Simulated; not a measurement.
# PrO2, a composed functional: a self-consistent calculation at fixed positions

Program: an electronic-structure code (development build), plane waves with its own PAW datasets. The cell matches entry 1523192 of the Crystallography Open Database, at 0.977 times its volume per atom.

## Input

Lengths are in Å, energies in eV and positions fractional. Keys for the starting density, mixing and convergence are left out.

```yaml
crystal:
  lattice:
    - [0.0, 2.680062, 2.680062]
    - [2.680062, 0.0, 2.680062]
    - [2.680062, 2.680062, 0.0]
  atoms:
    - { symbol: Pr, position: [0.0, 0.0, 0.0], spin: 2.0 }
    - { symbol: O, position: [0.25, 0.25, 0.25] }
    - { symbol: O, position: [0.75, 0.75, 0.75] }
kpoints:
  mp_grid: { grid: [6, 6, 6], shift: [0, 0, 0] }
magnetization:
  spin_polarized: true
scf:
  occupations: { method: fermi_dirac }
hamiltonian:
  pseudopotentials: { kind: paw }
  xc:
    exchange: pbe
    correlation: pbe
    exx: { coeff: 0.125, omega: 0.315 }
basis:
  ecutwfc: 420
```

## Result

- Free energy: -8074.9469 eV per cell, -2691.6490 eV per atom (its zero depends on the PAW datasets)
- Energy extrapolated to zero smearing: -8074.9468 eV per cell
- Valence electrons: 25
- k-points at the start of the run: 16
- Spin: collinear
- Total spin moment of the cell: about 1.0 μB

Electrons near each atom are the smooth valence density's integral over a sphere (radii in Å: Pr 1.40, O 0.95). The spheres may overlap, only waves up to 11 Å⁻¹ are summed, and the values aren't ionic charges. The spin moments are the program's own, from other spheres that don't overlap.

| Atom | Electrons | Spin moment, μB |
|---|---|---|
| Pr 1 | 10.53 | 1.05 |
| O 2 | 5.72 | -0.05 |
| O 3 | 5.72 | -0.05 |

Long-wave Fourier components of the smooth valence density, as its integral over the cell times exp(-iG·r), in electrons:

| h k l | d, Å | Re | Im |
|---|---|---|---|
| 0 0 1 | 3.095 | 5.78 | 0.00 |
| 0 1 0 | 3.095 | 5.78 | 0.00 |
| 1 0 0 | 3.095 | 5.78 | 0.00 |
| 1 1 1 | 3.095 | 5.78 | 0.00 |
| 0 1 1 | 2.680 | -3.80 | 0.00 |
| 1 0 1 | 2.680 | -3.83 | 0.00 |
| 1 1 0 | 2.680 | -3.80 | 0.00 |
| 0 1 -1 | 1.895 | 7.50 | 0.00 |
| 1 0 -1 | 1.895 | 7.46 | 0.00 |
| 1 1 2 | 1.895 | 7.50 | 0.00 |
| 1 2 1 | 1.895 | 7.46 | 0.00 |
| 1 -1 0 | 1.895 | 7.50 | 0.00 |
| 2 1 1 | 1.895 | 7.50 | 0.00 |
| 0 1 2 | 1.616 | 0.83 | 0.00 |

This state isn't known to be the ground state. An open f shell has many self-consistent states, and a run often ends in a higher one.
